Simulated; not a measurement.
# Cu8Cd2Yb2, PBE: a self-consistent calculation at fixed positions

Program: an electronic-structure code (development build), plane waves with its own PAW datasets. The cell is strained, with displaced atoms. It was generated, and needn't be a real material.

## Input

Lengths are in Å, energies in eV and positions fractional. Keys for the starting density, mixing and convergence are left out.

```yaml
crystal:
  lattice:
    - [-3.636902, 7.677708, 3.566139]
    - [3.550442, 0.004934, 3.46981]
    - [3.608915, 3.85163, -0.053539]
  atoms:
    - { symbol: Cu, position: [0.200005, 0.57058, 0.361814] }
    - { symbol: Cu, position: [0.651717, 0.068938, 0.40762] }
    - { symbol: Cu, position: [0.422138, 0.750693, 0.43728] }
    - { symbol: Cu, position: [0.932265, 0.296465, 0.331219] }
    - { symbol: Cu, position: [0.187873, 0.633245, 0.896741] }
    - { symbol: Cu, position: [0.683284, 0.073835, 0.906042] }
    - { symbol: Cu, position: [0.198205, 0.047178, 0.357617] }
    - { symbol: Cu, position: [0.7032, 0.49383, 0.416533] }
    - { symbol: Cd, position: [0.993579, 0.970812, 0.006337] }
    - { symbol: Cd, position: [0.503184, 0.539122, 0.972511] }
    - { symbol: Yb, position: [0.348823, 0.175528, 0.713672] }
    - { symbol: Yb, position: [0.871113, 0.565129, 0.759277] }
kpoints:
  mp_grid: { grid: [2, 4, 4], shift: [0.5, 0.5, 0.5] }
magnetization:
  spin_polarized: false
scf:
  occupations: { method: fermi_dirac }
  lower_state_search: "off"
hamiltonian:
  pseudopotentials: { kind: paw }
  xc: pbe
basis:
  ecutwfc: 420
```

## Result

- Free energy: -97100.4365 eV per cell, -8091.7030 eV per atom (its zero depends on the PAW datasets)
- Energy extrapolated to zero smearing: -97100.2692 eV per cell
- Valence electrons: 240
- k-points at the start of the run: 16
- Spin: not polarised

Electrons near each atom are the smooth valence density's integral over a sphere (radii in Å: Cu 1.40, Cd 1.40, Yb 1.40). The spheres may overlap, only waves up to 11 Å⁻¹ are summed, and the values aren't ionic charges.

| Atom | Electrons |
|---|---|
| Cu 1 | 18.66 |
| Cu 2 | 18.71 |
| Cu 3 | 18.70 |
| Cu 4 | 18.55 |
| Cu 5 | 18.72 |
| Cu 6 | 18.53 |
| Cu 7 | 18.56 |
| Cu 8 | 18.72 |
| Cd 9 | 18.84 |
| Cd 10 | 18.76 |
| Yb 11 | 22.25 |
| Yb 12 | 22.12 |

Long-wave Fourier components of the smooth valence density, as its integral over the cell times exp(-iG·r), in electrons:

| h k l | d, Å | Re | Im |
|---|---|---|---|
| 1 0 0 | 8.493 | -1.94 | -4.45 |
| 1 0 1 | 4.588 | 11.1 | -4.38 |
| 0 1 1 | 4.327 | 0.03 | 4.32 |
| 0 0 1 | 4.261 | -16.7 | -3.95 |
| 0 1 0 | 4.252 | -10.4 | -2.51 |
| 2 0 0 | 4.246 | -23.3 | -3.82 |
| 1 1 1 | 4.173 | -3.10 | 7.38 |
| 1 -1 0 | 4.166 | -24.7 | -0.23 |
| 2 0 1 | 3.844 | -1.12 | -7.64 |
| 1 -1 -1 | 3.600 | -7.96 | -1.63 |
| 1 1 0 | 3.520 | 16.2 | -4.03 |
| 2 -1 0 | 3.378 | -2.42 | -25.6 |
| 2 1 1 | 3.349 | -1.70 | 1.25 |
| 1 0 -1 | 3.327 | 16.9 | 12.3 |

This state isn't known to be the ground state.
